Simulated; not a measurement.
# Nb2P2S2, PBE: a self-consistent calculation at fixed positions

Program: an electronic-structure code (development build), plane waves with its own PAW datasets. The cell is strained, with displaced atoms. It was generated, and needn't be a real material.

## Input

Lengths are in Å, energies in eV and positions fractional. Keys for the starting density, mixing and convergence are left out.

```yaml
crystal:
  lattice:
    - [-0.099906, 0.07026, 4.831261]
    - [3.45164, 0.09229, -0.072694]
    - [1.935226, 5.946288, -2.363651]
  atoms:
    - { symbol: Nb, position: [0.602636, 0.863893, 0.240164] }
    - { symbol: Nb, position: [0.383732, 0.145269, 0.7712] }
    - { symbol: P, position: [0.223255, 0.540893, 0.977102] }
    - { symbol: P, position: [0.775651, 0.525096, 0.975135] }
    - { symbol: S, position: [0.191053, 0.847002, 0.406999] }
    - { symbol: S, position: [0.748834, 0.198589, 0.565377] }
kpoints:
  mp_grid: { grid: [4, 6, 3], shift: [0.5, 0.5, 0.5] }
magnetization:
  spin_polarized: false
scf:
  occupations: { method: fermi_dirac }
  lower_state_search: "off"
hamiltonian:
  pseudopotentials: { kind: paw }
  xc: pbe
basis:
  ecutwfc: 420
```

## Result

- Free energy: -12424.2846 eV per cell, -2070.7141 eV per atom (its zero depends on the PAW datasets)
- Energy extrapolated to zero smearing: -12424.2397 eV per cell
- Valence electrons: 48
- k-points at the start of the run: 36
- Spin: not polarised

Electrons near each atom are the smooth valence density's integral over a sphere (radii in Å: Nb 1.40, P 1.39, S 1.32). The spheres may overlap, only waves up to 11 Å⁻¹ are summed, and the values aren't ionic charges.

| Atom | Electrons |
|---|---|
| Nb 1 | 11.36 |
| Nb 2 | 11.54 |
| P 3 | 5.06 |
| P 4 | 4.86 |
| S 5 | 5.35 |
| S 6 | 5.41 |

Long-wave Fourier components of the smooth valence density, as its integral over the cell times exp(-iG·r), in electrons:

| h k l | d, Å | Re | Im |
|---|---|---|---|
| 0 0 1 | 5.927 | 1.18 | 0.34 |
| 1 0 0 | 4.519 | -12.2 | -0.37 |
| 1 0 -1 | 4.422 | -9.67 | -0.91 |
| 0 1 1 | 3.358 | 8.42 | -0.53 |
| 0 1 0 | 3.261 | 7.91 | 0.19 |
| 1 0 1 | 3.105 | 4.83 | -0.88 |
| 1 0 -2 | 3.012 | 5.10 | 0.78 |
| 0 0 2 | 2.963 | -6.87 | 2.51 |
| 1 -1 -1 | 2.863 | -8.80 | -0.23 |
| 1 1 0 | 2.749 | -7.98 | 0.10 |
| 0 1 2 | 2.670 | -10.0 | 0.29 |
| 1 -1 -2 | 2.606 | -6.40 | -0.83 |
| 1 1 1 | 2.554 | -7.08 | -0.40 |
| 1 -1 0 | 2.551 | -3.37 | -1.10 |

This state isn't known to be the ground state.
